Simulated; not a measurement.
# Pb2Ni3S2, r2SCAN0: a self-consistent calculation at fixed positions

Program: an electronic-structure code (development build), plane waves with its own PAW datasets. The cell is strained, with displaced atoms. It was generated, and needn't be a real material.

## Input

Lengths are in Å, energies in eV and positions fractional. Keys for the starting density, mixing and convergence are left out.

```yaml
crystal:
  lattice:
    - [2.727321, -1.540226, -4.503132]
    - [0.036356, 3.134793, -4.500078]
    - [2.74317, 1.591356, 4.49476]
  atoms:
    - { symbol: Pb, position: [0.056805, 0.038447, 0.044879] }
    - { symbol: Pb, position: [0.524501, 0.473846, 0.481154] }
    - { symbol: Ni, position: [0.45827, 0.004188, 0.486667] }
    - { symbol: Ni, position: [0.964966, 0.565198, 0.570863] }
    - { symbol: Ni, position: [0.965048, 0.012543, 0.465918] }
    - { symbol: S, position: [0.32703, 0.236276, 0.821435] }
    - { symbol: S, position: [0.693131, 0.709811, 0.099866] }
kpoints:
  mp_grid: { grid: [2, 2, 2], shift: [0, 0, 0] }
magnetization:
  spin_polarized: false
scf:
  occupations: { method: fermi_dirac }
hamiltonian:
  pseudopotentials: { kind: paw }
  xc: r2scan0
basis:
  ecutwfc: 500
```

## Result

The hybrid ran on the mesh above. Its free energy and density were then corrected to a 4×4×4 mesh, by adding the change that an r2SCAN run showed between the two meshes.

- Free energy: -43174.9243 eV per cell, -6167.8463 eV per atom (its zero depends on the PAW datasets)
- Valence electrons: 94
- k-points at the start of the run: 8
- Spin: not polarised

Electrons near each atom are the smooth valence density's integral over a sphere (radii in Å: Pb 1.40, Ni 1.38, S 1.32). The spheres may overlap, only waves up to 11 Å⁻¹ are summed, and the values aren't ionic charges.

| Atom | Electrons |
|---|---|
| Pb 1 | 12.10 |
| Pb 2 | 12.13 |
| Ni 3 | 18.51 |
| Ni 4 | 17.84 |
| Ni 5 | 17.92 |
| S 6 | 5.83 |
| S 7 | 5.38 |

Long-wave Fourier components of the smooth valence density, as its integral over the cell times exp(-iG·r), in electrons:

| h k l | d, Å | Re | Im |
|---|---|---|---|
| 1 1 -1 | 4.499 | 13.1 | 5.73 |
| 0 0 1 | 4.491 | -40.6 | -0.59 |
| 0 1 0 | 4.439 | 16.1 | 0.43 |
| 1 0 0 | 4.433 | 11.7 | 1.01 |
| 1 1 0 | 3.899 | -3.98 | -4.40 |
| 1 0 -1 | 3.856 | -0.62 | -7.77 |
| 0 1 -1 | 3.847 | -1.75 | 7.86 |
| 1 1 -2 | 2.751 | 5.45 | -16.0 |
| 2 1 -1 | 2.742 | 2.68 | -8.08 |
| 1 2 -1 | 2.742 | 3.93 | 2.54 |
| 0 1 1 | 2.741 | -2.26 | -12.5 |
| 1 0 1 | 2.735 | 1.70 | -2.01 |
| 1 -1 0 | 2.697 | 6.18 | -11.3 |
| 2 2 -1 | 2.352 | -37.8 | -10.1 |

This state isn't known to be the ground state.
